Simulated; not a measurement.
# Te4Au2Cl2, r2SCAN: a self-consistent calculation at fixed positions

Program: an electronic-structure code (development build), plane waves with its own PAW datasets. The cell is strained, with displaced atoms. It was generated, and needn't be a real material.

## Input

Lengths are in Å, energies in eV and positions fractional. Keys for the starting density, mixing and convergence are left out.

```yaml
crystal:
  lattice:
    - [4.104711, 0.003298, 0.089816]
    - [2.047488, -5.611504, 0.033507]
    - [-0.19601, -0.016857, -8.601809]
  atoms:
    - { symbol: Te, position: [0.590189, 0.809641, 0.941644] }
    - { symbol: Te, position: [0.445338, 0.241156, 0.441178] }
    - { symbol: Te, position: [0.388917, 0.224955, 0.029169] }
    - { symbol: Te, position: [0.672661, 0.756103, 0.542113] }
    - { symbol: Au, position: [0.081413, 0.79144, 0.767767] }
    - { symbol: Au, position: [0.878081, 0.157036, 0.249832] }
    - { symbol: Cl, position: [0.851577, 0.265321, 0.715352] }
    - { symbol: Cl, position: [0.139612, 0.682607, 0.232831] }
kpoints:
  mp_grid: { grid: [5, 3, 2], shift: [0.5, 0.5, 0.0] }
magnetization:
  spin_polarized: false
scf:
  occupations: { method: fermi_dirac }
  lower_state_search: "off"
hamiltonian:
  pseudopotentials: { kind: paw }
  xc: r2scan
basis:
  ecutwfc: 500
```

## Result

- Free energy: -56473.5866 eV per cell, -7059.1983 eV per atom (its zero depends on the PAW datasets)
- Energy extrapolated to zero smearing: -56473.5656 eV per cell
- Valence electrons: 116
- k-points at the start of the run: 16
- Spin: not polarised

Electrons near each atom are the smooth valence density's integral over a sphere (radii in Å: Te 1.40, Au 1.40, Cl 1.28). The spheres may overlap, only waves up to 11 Å⁻¹ are summed, and the values aren't ionic charges.

| Atom | Electrons |
|---|---|
| Te 1 | 14.35 |
| Te 2 | 14.09 |
| Te 3 | 14.20 |
| Te 4 | 14.04 |
| Au 5 | 18.06 |
| Au 6 | 18.00 |
| Cl 7 | 6.22 |
| Cl 8 | 6.22 |

Long-wave Fourier components of the smooth valence density, as its integral over the cell times exp(-iG·r), in electrons:

| h k l | d, Å | Re | Im |
|---|---|---|---|
| 0 0 1 | 8.595 | 1.58 | 0.89 |
| 0 1 0 | 5.613 | 18.4 | 0.96 |
| 0 1 1 | 4.708 | -26.3 | -0.10 |
| 0 1 -1 | 4.691 | 37.0 | 3.29 |
| 0 0 2 | 4.298 | 0.24 | 5.73 |
| 1 0 0 | 3.854 | -5.79 | 7.99 |
| 1 1 0 | 3.851 | -3.09 | 14.2 |
| 1 0 -1 | 3.575 | -3.36 | -11.3 |
| 1 1 -1 | 3.568 | -4.78 | 3.63 |
| 1 1 1 | 3.462 | 0.10 | -6.58 |
| 1 0 1 | 3.462 | 0.89 | -6.45 |
| 0 1 2 | 3.419 | -4.88 | 0.99 |
| 0 1 -2 | 3.406 | -1.59 | -5.79 |
| 1 0 -2 | 2.933 | -46.9 | 5.73 |

This state isn't known to be the ground state.
